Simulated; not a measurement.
# Sn2As2Na2, a composed functional: a self-consistent calculation at fixed positions

Program: an electronic-structure code (development build), plane waves with its own PAW datasets. The cell is strained, with displaced atoms. It was generated, and needn't be a real material.

## Input

Lengths are in Å, energies in eV and positions fractional. Keys for the starting density, mixing and convergence are left out.

```yaml
crystal:
  lattice:
    - [1.985005, 3.481695, 0.036238]
    - [-2.050864, 3.519719, 0.067199]
    - [-0.090733, 0.175008, 12.2248]
  atoms:
    - { symbol: Sn, position: [0.0211, 0.970137, 0.357152] }
    - { symbol: Sn, position: [0.006348, 0.090597, 0.863513] }
    - { symbol: As, position: [0.336927, 0.265118, 0.458261] }
    - { symbol: As, position: [0.743743, 0.67636, 0.980505] }
    - { symbol: Na, position: [0.735909, 0.7136, 0.627618] }
    - { symbol: Na, position: [0.31488, 0.278748, 0.146936] }
kpoints:
  mp_grid: { grid: [5, 5, 2], shift: [0.0, 0.0, 0.0] }
magnetization:
  spin_polarized: false
scf:
  occupations: { method: methfessel_paxton, width: 0.2714 }
  lower_state_search: "off"
hamiltonian:
  pseudopotentials: { kind: paw }
  xc:
    exchange: { pbe: { weight: 1.0, kappa: 0.623, mu: 0.2119 } }
    correlation: lda
basis:
  ecutwfc: 420
```

## Result

- Free energy: -24906.5822 eV per cell, -4151.0970 eV per atom (its zero depends on the PAW datasets)
- Energy extrapolated to zero smearing: -24906.5823 eV per cell
- Valence electrons: 76
- k-points at the start of the run: 26
- Spin: not polarised

Electrons near each atom are the smooth valence density's integral over a sphere (radii in Å: Sn 1.40, As 1.40, Na 1.40). The spheres may overlap, only waves up to 11 Å⁻¹ are summed, and the values aren't ionic charges.

| Atom | Electrons |
|---|---|
| Sn 1 | 12.35 |
| Sn 2 | 12.25 |
| As 3 | 14.22 |
| As 4 | 14.12 |
| Na 5 | 8.21 |
| Na 6 | 8.22 |

Long-wave Fourier components of the smooth valence density, as the integral over the cell of the density times exp(-iG·r), in electrons:

| h k l | d, Å | Re | Im |
|---|---|---|---|
| 0 0 1 | 12.220 | 0.03 | -3.04 |
| 0 0 2 | 6.110 | 17.9 | 17.7 |
| 0 0 3 | 4.073 | 1.85 | -0.81 |
| 0 1 0 | 3.524 | 8.13 | -4.46 |
| 1 1 0 | 3.499 | -14.4 | -1.74 |
| 1 0 0 | 3.468 | 8.76 | 0.50 |
| 0 1 1 | 3.411 | -13.4 | 5.63 |
| 1 1 1 | 3.390 | 10.6 | -11.9 |
| 0 1 -1 | 3.362 | 5.22 | 8.86 |
| 1 1 -1 | 3.338 | -11.9 | -10.8 |
| 1 0 1 | 3.338 | -10.2 | 14.5 |
| 1 0 -1 | 3.335 | 18.5 | 8.63 |
| 0 1 2 | 3.089 | -1.95 | 18.0 |
| 1 1 2 | 3.075 | -13.3 | 20.6 |

This state isn't known to be the ground state.
